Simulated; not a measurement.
# Cs2TeO4, a composed functional: a self-consistent calculation at fixed positions

Program: an electronic-structure code (development build), plane waves with its own PAW datasets. The cell is a known structure type with other elements put in, at an estimated volume. It was generated, and needn't be a real material.

## Input

Lengths are in Å, energies in eV and positions fractional. Keys for the starting density, mixing and convergence are left out.

```yaml
crystal:
  lattice:
    - [0.0, 4.358814, 0.0]
    - [4.358814, 0.0, 0.0]
    - [2.179407, 2.179407, -7.151337]
  atoms:
    - { symbol: Cs, position: [0.3538, 0.3538, 0.2924] }
    - { symbol: Cs, position: [0.6462, 0.6462, 0.7076] }
    - { symbol: Te, position: [0.0, 0.0, 0.0] }
    - { symbol: O, position: [0.5, 0.0, 0.0] }
    - { symbol: O, position: [0.0, 0.5, 0.0] }
    - { symbol: O, position: [0.163, 0.163, 0.674] }
    - { symbol: O, position: [0.837, 0.837, 0.326] }
kpoints:
  mp_grid: { grid: [3, 3, 2], shift: [0, 0, 0] }
magnetization:
  spin_polarized: false
scf:
  occupations: { method: cold, width: 0.0789 }
hamiltonian:
  pseudopotentials: { kind: paw }
  xc: { preset: r2scan0, exx: 0.167 }
basis:
  ecutwfc: 500
```

## Result

The hybrid ran on the mesh above. Its free energy and density were then corrected to a 4×4×3 mesh, by adding the change that an r2SCAN run showed between the two meshes.

- Free energy: -20635.1799 eV per cell, -2947.8828 eV per atom (its zero depends on the PAW datasets)
- Valence electrons: 58
- k-points at the start of the run: 8
- Spin: not polarised

Electrons near each atom are the smooth valence density's integral over a sphere (radii in Å: Cs 1.40, Te 1.40, O 0.95). The spheres may overlap, only waves up to 11 Å⁻¹ are summed, and the values aren't ionic charges.

| Atom | Electrons |
|---|---|
| Cs 1 | 6.74 |
| Cs 2 | 6.74 |
| Te 3 | 13.71 |
| O 4 | 5.63 |
| O 5 | 5.63 |
| O 6 | 5.42 |
| O 7 | 5.42 |

Long-wave Fourier components of the smooth valence density, as its integral over the cell times exp(-iG·r), in electrons:

| h k l | d, Å | Re | Im |
|---|---|---|---|
| 0 0 1 | 7.151 | 16.4 | 0.00 |
| 0 1 0 | 4.170 | 10.8 | 0.00 |
| 0 1 1 | 4.170 | 10.8 | 0.00 |
| 1 0 0 | 4.170 | 10.8 | 0.00 |
| 1 0 1 | 4.170 | 10.8 | 0.00 |
| 0 0 2 | 3.576 | 7.25 | 0.00 |
| 0 1 2 | 3.217 | 6.54 | 0.00 |
| 0 1 -1 | 3.217 | 6.54 | 0.00 |
| 1 0 2 | 3.217 | 6.54 | 0.00 |
| 1 0 -1 | 3.217 | 6.54 | 0.00 |
| 1 1 1 | 3.082 | 15.4 | 0.00 |
| 1 -1 0 | 3.082 | 15.4 | 0.00 |
| 1 1 0 | 2.830 | -5.25 | 0.00 |
| 1 1 2 | 2.830 | -5.26 | 0.00 |

This state isn't known to be the ground state.
